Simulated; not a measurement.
# PrPt2, PBE: a self-consistent calculation at fixed positions

Program: an electronic-structure code (development build), plane waves with its own PAW datasets. The cell is a known structure type with other elements put in, then strained and with its atoms displaced. It was generated, and needn't be a real material.

## Input

Lengths are in Å, energies in eV and positions fractional. Keys for the starting density, mixing and convergence are left out.

```yaml
crystal:
  lattice:
    - [2.295114, 3.979503, 0.001367]
    - [-2.296389, 3.980239, -2.7e-05]
    - [0.002004, 0.001112, 6.603978]
  atoms:
    - { symbol: Pr, position: [0.002178, 0.921936, 0.032984] }
    - { symbol: Pt, position: [0.311575, 0.336664, 0.536207] }
    - { symbol: Pt, position: [0.613231, 0.705315, 0.522871] }
kpoints:
  mp_grid: { grid: [5, 5, 3], shift: [0.5, 0.5, 0.0] }
magnetization:
  spin_polarized: false
scf:
  occupations: { method: fermi_dirac }
  lower_state_search: "off"
hamiltonian:
  pseudopotentials: { kind: paw }
  xc: pbe
basis:
  ecutwfc: 420
```

## Result

- Free energy: -31977.7335 eV per cell, -10659.2445 eV per atom (its zero depends on the PAW datasets)
- Energy extrapolated to zero smearing: -31977.3693 eV per cell
- Valence electrons: 49
- k-points at the start of the run: 38
- Spin: not polarised

Electrons near each atom are the smooth valence density's integral over a sphere (radii in Å: Pr 1.40, Pt 1.40). The spheres may overlap, only waves up to 11 Å⁻¹ are summed, and the values aren't ionic charges.

| Atom | Electrons |
|---|---|
| Pr 1 | 10.22 |
| Pt 2 | 16.73 |
| Pt 3 | 16.74 |

Long-wave Fourier components of the smooth valence density, as its integral over the cell times exp(-iG·r), in electrons:

| h k l | d, Å | Re | Im |
|---|---|---|---|
| 0 0 1 | 6.604 | -21.6 | 3.83 |
| 1 1 0 | 3.980 | -6.82 | 2.08 |
| 0 1 0 | 3.978 | -3.93 | 5.00 |
| 1 0 0 | 3.977 | -7.58 | -3.77 |
| 1 1 1 | 3.409 | 17.6 | 0.83 |
| 1 1 -1 | 3.408 | 17.6 | 7.89 |
| 0 1 -1 | 3.408 | 13.7 | 4.68 |
| 1 0 1 | 3.408 | 21.2 | -0.68 |
| 0 1 1 | 3.407 | 16.3 | -1.46 |
| 1 0 -1 | 3.406 | 18.5 | 6.65 |
| 0 0 2 | 3.302 | 27.4 | -11.0 |
| 1 1 2 | 2.542 | -3.08 | 2.34 |
| 1 0 2 | 2.541 | -7.47 | -0.29 |
| 0 1 -2 | 2.541 | -2.80 | 2.16 |

This state isn't known to be the ground state.
